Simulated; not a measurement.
# CsNiF4C2, PBE: a self-consistent calculation at fixed positions

Program: an electronic-structure code (development build), plane waves with its own PAW datasets. The cell is a crystal's, with a point defect. It was generated, and needn't be a real material.

## Input

Lengths are in Å, energies in eV and positions fractional. Keys for the starting density, mixing and convergence are left out.

```yaml
crystal:
  lattice:
    - [1.873963, 3.305821, 0.001768]
    - [-1.89467, 3.317776, 0.007375]
    - [-0.016389, 0.015428, 11.095716]
  atoms:
    - { symbol: Cs, position: [0.984816, 0.03229, 0.50155] }
    - { symbol: Ni, position: [0.031236, 0.933006, 0.005031], spin: 2.0 }
    - { symbol: F, position: [0.661632, 0.61597, 0.383352] }
    - { symbol: F, position: [0.302202, 0.315809, 0.879604] }
    - { symbol: F, position: [0.679461, 0.651824, 0.121357] }
    - { symbol: F, position: [0.363353, 0.350935, 0.625657] }
    - { symbol: C, position: [0.690495, 0.647488, 0.243105] }
    - { symbol: C, position: [0.325307, 0.312923, 0.744716] }
kpoints:
  mp_grid: { grid: [6, 6, 2], shift: [0.0, 0.5, 0.0] }
magnetization:
  spin_polarized: true
  magnetic_field: 90.72
scf:
  occupations: { method: gaussian, width: 0.015 }
hamiltonian:
  pseudopotentials: { kind: paw }
  xc: pbe
basis:
  ecutwfc: 420
```

## Result

- Free energy: -15226.8069 eV per cell, -1903.3509 eV per atom (its zero depends on the PAW datasets)
- Energy extrapolated to zero smearing: -15226.8066 eV per cell
- Valence electrons: 63
- k-points at the start of the run: 36
- Spin: collinear
- Total spin moment of the cell: about 2.2 μB

Electrons near each atom are the smooth valence density's integral over a sphere (radii in Å: Cs 1.40, Ni 1.38, F 0.96, C 1.06). The spheres may overlap, only waves up to 11 Å⁻¹ are summed, and the values aren't ionic charges. The spin moments are the program's own, from other spheres that don't overlap.

| Atom | Electrons | Spin moment, μB |
|---|---|---|
| Cs 1 | 6.88 | 0.01 |
| Ni 2 | 16.79 | -0.96 |
| F 3 | 6.80 | 0.07 |
| F 4 | 6.67 | 0.18 |
| F 5 | 6.80 | 0.04 |
| F 6 | 6.90 | 0.18 |
| C 7 | 4.03 | 0.31 |
| C 8 | 4.20 | 0.60 |

Long-wave Fourier components of the smooth valence density, as its integral over the cell times exp(-iG·r), in electrons:

| h k l | d, Å | Re | Im |
|---|---|---|---|
| 0 0 1 | 11.096 | 9.39 | -0.23 |
| 0 0 2 | 5.548 | 17.2 | -1.48 |
| 0 0 3 | 3.699 | 10.4 | -1.86 |
| 1 1 0 | 3.312 | 5.46 | 1.38 |
| 0 1 0 | 3.284 | 1.14 | 3.46 |
| 1 0 0 | 3.267 | 4.70 | -2.01 |
| 1 1 1 | 3.176 | -9.92 | 1.12 |
| 1 1 -1 | 3.171 | 23.6 | 4.68 |
| 0 1 1 | 3.153 | 27.1 | 7.61 |
| 0 1 -1 | 3.146 | -5.35 | 5.13 |
| 1 0 -1 | 3.135 | -5.01 | -2.86 |
| 1 0 1 | 3.133 | 29.0 | -4.49 |
| 1 1 2 | 2.847 | 20.0 | 0.41 |
| 1 1 -2 | 2.840 | 15.1 | 3.97 |

This state isn't known to be the ground state.
